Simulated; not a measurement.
# Co2O5Cl2Sr3, r2SCAN: a self-consistent calculation at fixed positions

Program: an electronic-structure code (development build), plane waves with its own PAW datasets. The cell is a slab in vacuum. It was generated, and needn't be a real material.

## Input

Lengths are in Å, energies in eV and positions fractional. Keys for the starting density, mixing and convergence are left out.

```yaml
crystal:
  lattice:
    - [3.769187, 0.0, 0.0]
    - [0.089631, -4.05108, 0.0]
    - [0.0, 0.0, 28.15110429]
  atoms:
    - { symbol: Co, position: [0.399653, 0.310915, 0.62531389] }
    - { symbol: Co, position: [0.369673, 0.316526, 0.49326994] }
    - { symbol: O, position: [0.349298, 0.340307, 0.55911726] }
    - { symbol: O, position: [0.402578, 0.819889, 0.63432551] }
    - { symbol: O, position: [0.964242, 0.286357, 0.63214432] }
    - { symbol: O, position: [0.382517, 0.800262, 0.48086088] }
    - { symbol: O, position: [0.860286, 0.319796, 0.48196175] }
    - { symbol: Cl, position: [0.822938, 0.842601, 0.30194197] }
    - { symbol: Cl, position: [0.340124, 0.318884, 0.37720317] }
    - { symbol: Sr, position: [0.901313, 0.819648, 0.55962857] }
    - { symbol: Sr, position: [0.923952, 0.841237, 0.69805803] }
    - { symbol: Sr, position: [0.869639, 0.809243, 0.42504464] }
kpoints:
  mp_grid: { grid: [5, 5, 1], shift: [0.5, 0.5, 0.0] }
magnetization:
  spin_polarized: false
scf:
  occupations: { method: gaussian, width: 0.1861 }
  lower_state_search: "off"
hamiltonian:
  pseudopotentials: { kind: paw }
  xc: r2scan
efield:
  axis: 3
  dipole_correction: true
  amplitude: 0.236
basis:
  ecutwfc: 500
```

## Result

- Free energy: -25944.7891 eV per cell, -2162.0658 eV per atom (its zero depends on the PAW datasets)
- Energy extrapolated to zero smearing: -25944.6694 eV per cell
- Valence electrons: 108
- k-points at the start of the run: 13
- Spin: not polarised

Electrons near each atom are the smooth valence density's integral over a sphere (radii in Å: Co 1.39, O 0.95, Cl 1.28, Sr 1.40). The spheres may overlap, only waves up to 11 Å⁻¹ are summed, and the values aren't ionic charges.

| Atom | Electrons |
|---|---|
| Co 1 | 17.66 |
| Co 2 | 17.19 |
| O 3 | 5.71 |
| O 4 | 5.64 |
| O 5 | 5.77 |
| O 6 | 5.66 |
| O 7 | 5.68 |
| Cl 8 | 5.90 |
| Cl 9 | 6.19 |
| Sr 10 | 7.98 |
| Sr 11 | 8.00 |
| Sr 12 | 8.07 |

Long-wave Fourier components of the smooth valence density, as its integral over the cell times exp(-iG·r), in electrons:

| h k l | d, Å | Re | Im |
|---|---|---|---|
| 0 0 1 | 28.151 | -82.7 | 17.9 |
| 0 0 2 | 14.076 | 31.1 | -22.1 |
| 0 0 3 | 9.384 | 3.35 | 10.8 |
| 0 0 4 | 7.038 | -5.24 | 6.63 |
| 0 0 5 | 5.630 | -7.64 | -19.3 |
| 0 0 6 | 4.692 | 16.1 | 21.5 |
| 0 1 0 | 4.051 | -4.52 | -14.2 |
| 0 0 7 | 4.022 | -19.1 | -14.2 |
| 0 1 1 | 4.010 | 13.9 | 14.3 |
| 0 1 -1 | 4.010 | 0.04 | 17.5 |
| 0 1 2 | 3.893 | -20.8 | -12.3 |
| 0 1 -2 | 3.893 | 1.24 | -18.4 |
| 1 0 0 | 3.768 | -9.66 | -13.0 |
| 1 0 1 | 3.735 | 18.7 | 10.5 |

This state isn't known to be the ground state.
